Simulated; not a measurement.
# Pd2GdTe2, PBE: a self-consistent calculation at fixed positions

Program: an electronic-structure code (development build), plane waves with its own PAW datasets. The cell is a crystal's, with a point defect. It was generated, and needn't be a real material.

## Input

Lengths are in Å, energies in eV and positions fractional. Keys for the starting density, mixing and convergence are left out.

```yaml
crystal:
  lattice:
    - [4.132636, 0.000291, -0.001409]
    - [0.000291, 4.132692, -0.003657]
    - [-0.00298, -0.007738, 8.740179]
  atoms:
    - { symbol: Pd, position: [0.094359, 0.036738, 0.966661] }
    - { symbol: Pd, position: [0.472561, 0.454881, 0.965634] }
    - { symbol: Gd, position: [0.518689, 0.973106, 0.746439] }
    - { symbol: Te, position: [0.986172, 0.465319, 0.608689] }
    - { symbol: Te, position: [0.422976, 0.00065, 0.353345] }
kpoints:
  mp_grid: { grid: [4, 4, 2], shift: [0.0, 0.0, 0.0] }
magnetization:
  spin_polarized: true
scf:
  occupations: { method: fermi_dirac }
hamiltonian:
  pseudopotentials: { kind: paw }
  xc: pbe
basis:
  ecutwfc: 420
```

## Result

- Free energy: -37238.0220 eV per cell, -7447.6044 eV per atom (its zero depends on the PAW datasets)
- Energy extrapolated to zero smearing: -37237.9731 eV per cell
- Valence electrons: 86
- k-points at the start of the run: 20
- Spin: collinear
- Total spin moment of the cell: about 7.0 μB

Electrons near each atom are the smooth valence density's integral over a sphere (radii in Å: Pd 1.40, Gd 1.40, Te 1.40). The spheres may overlap, only waves up to 11 Å⁻¹ are summed, and the values aren't ionic charges. The spin moments are the program's own, from other spheres that don't overlap.

| Atom | Electrons | Spin moment, μB |
|---|---|---|
| Pd 1 | 17.29 | 0.00 |
| Pd 2 | 17.28 | -0.01 |
| Gd 3 | 15.82 | 6.86 |
| Te 4 | 14.07 | -0.03 |
| Te 5 | 13.83 | -0.01 |

Long-wave Fourier components of the smooth valence density, as its integral over the cell times exp(-iG·r), in electrons:

| h k l | d, Å | Re | Im |
|---|---|---|---|
| 0 0 1 | 8.740 | 12.4 | 21.3 |
| 0 0 2 | 4.370 | 12.1 | 11.3 |
| 0 1 0 | 4.133 | 13.2 | -7.63 |
| 1 0 0 | 4.133 | -13.8 | -13.3 |
| 0 1 -1 | 3.739 | 0.72 | -1.30 |
| 1 0 -1 | 3.737 | -0.41 | -9.39 |
| 1 0 1 | 3.735 | -8.43 | -5.31 |
| 0 1 1 | 3.733 | 2.53 | -8.46 |
| 0 1 -2 | 3.005 | -15.0 | -25.0 |
| 1 0 -2 | 3.004 | 4.13 | 9.88 |
| 1 0 2 | 3.002 | 21.3 | -25.2 |
| 0 1 2 | 3.000 | -13.7 | 9.91 |
| 1 1 0 | 2.922 | -8.91 | -10.8 |
| 1 -1 0 | 2.922 | -4.88 | -5.55 |

This state isn't known to be the ground state.
